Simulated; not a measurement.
# S8Li4Nb4, a composed functional: a self-consistent calculation at fixed positions

Program: an electronic-structure code (development build), plane waves with its own PAW datasets. The cell is a slab in vacuum. It was generated, and needn't be a real material.

## Input

Lengths are in Å, energies in eV and positions fractional. Keys for the starting density, mixing and convergence are left out.

```yaml
crystal:
  lattice:
    - [3.266281, 0.0, 0.0]
    - [-0.398476, 12.678252, 0.0]
    - [0.0, 0.0, 22.17841588]
  atoms:
    - { symbol: S, position: [0.026119, 0.121589, 0.45893262] }
    - { symbol: S, position: [0.409085, 0.104693, 0.6104095] }
    - { symbol: S, position: [0.421768, 0.621214, 0.4263772] }
    - { symbol: S, position: [0.979414, 0.621306, 0.55538426] }
    - { symbol: S, position: [0.997078, 0.369407, 0.47290341] }
    - { symbol: S, position: [0.479718, 0.341835, 0.61674449] }
    - { symbol: S, position: [0.37768, 0.888791, 0.43303706] }
    - { symbol: S, position: [0.947941, 0.867242, 0.54906783] }
    - { symbol: Li, position: [0.881693, 0.99081, 0.38325551] }
    - { symbol: Li, position: [0.554292, 0.00644, 0.525152] }
    - { symbol: Li, position: [0.988743, 0.491507, 0.38792106] }
    - { symbol: Li, position: [0.468592, 0.496327, 0.50967089] }
    - { symbol: Nb, position: [0.881439, 0.2579, 0.38551635] }
    - { symbol: Nb, position: [0.354497, 0.240681, 0.51701563] }
    - { symbol: Nb, position: [0.943264, 0.754276, 0.38338148] }
    - { symbol: Nb, position: [0.421916, 0.734593, 0.51990036] }
kpoints:
  mp_grid: { grid: [6, 2, 1], shift: [0.0, 0.5, 0.0] }
magnetization:
  spin_polarized: false
scf:
  occupations: { method: fermi_dirac, width: 0.0535 }
  lower_state_search: "off"
hamiltonian:
  pseudopotentials: { kind: paw }
  xc: { exchange: r2scan, correlation: pbe }
efield:
  axis: 3
  dipole_correction: true
basis:
  ecutwfc: 500
```

## Result

- Free energy: -26326.1320 eV per cell, -1645.3832 eV per atom (its zero depends on the PAW datasets)
- Energy extrapolated to zero smearing: -26326.0736 eV per cell
- Valence electrons: 112
- k-points at the start of the run: 6
- Spin: not polarised

Electrons near each atom are the smooth valence density's integral over a sphere (radii in Å: S 1.32, Li 1.40, Nb 1.40). The spheres may overlap, only waves up to 11 Å⁻¹ are summed, and the values aren't ionic charges.

| Atom | Electrons |
|---|---|
| S 1 | 5.65 |
| S 2 | 5.02 |
| S 3 | 5.58 |
| S 4 | 5.68 |
| S 5 | 5.68 |
| S 6 | 4.98 |
| S 7 | 5.48 |
| S 8 | 5.51 |
| Li 9 | 2.85 |
| Li 10 | 3.04 |
| Li 11 | 2.77 |
| Li 12 | 2.97 |
| Nb 13 | 11.15 |
| Nb 14 | 11.44 |
| Nb 15 | 11.18 |
| Nb 16 | 11.57 |

Long-wave Fourier components of the smooth valence density, as the integral over the cell of the density times exp(-iG·r), in electrons:

| h k l | d, Å | Re | Im |
|---|---|---|---|
| 0 0 1 | 22.178 | -97.2 | -13.2 |
| 0 1 0 | 12.678 | 0.86 | -0.83 |
| 0 0 2 | 11.089 | 61.0 | 18.3 |
| 0 1 1 | 11.007 | 3.65 | 0.47 |
| 0 1 -1 | 11.007 | -4.92 | -0.70 |
| 0 1 2 | 8.347 | -5.09 | 1.22 |
| 0 1 -2 | 8.347 | 5.20 | 2.98 |
| 0 0 3 | 7.393 | -21.5 | -12.7 |
| 0 1 3 | 6.386 | 2.26 | -2.48 |
| 0 1 -3 | 6.386 | -0.94 | -3.95 |
| 0 2 0 | 6.339 | -33.4 | -1.48 |
| 0 2 1 | 6.095 | 30.0 | 9.99 |
| 0 2 -1 | 6.095 | 26.9 | -6.35 |
| 0 0 4 | 5.545 | -4.43 | -0.26 |

This state isn't known to be the ground state.
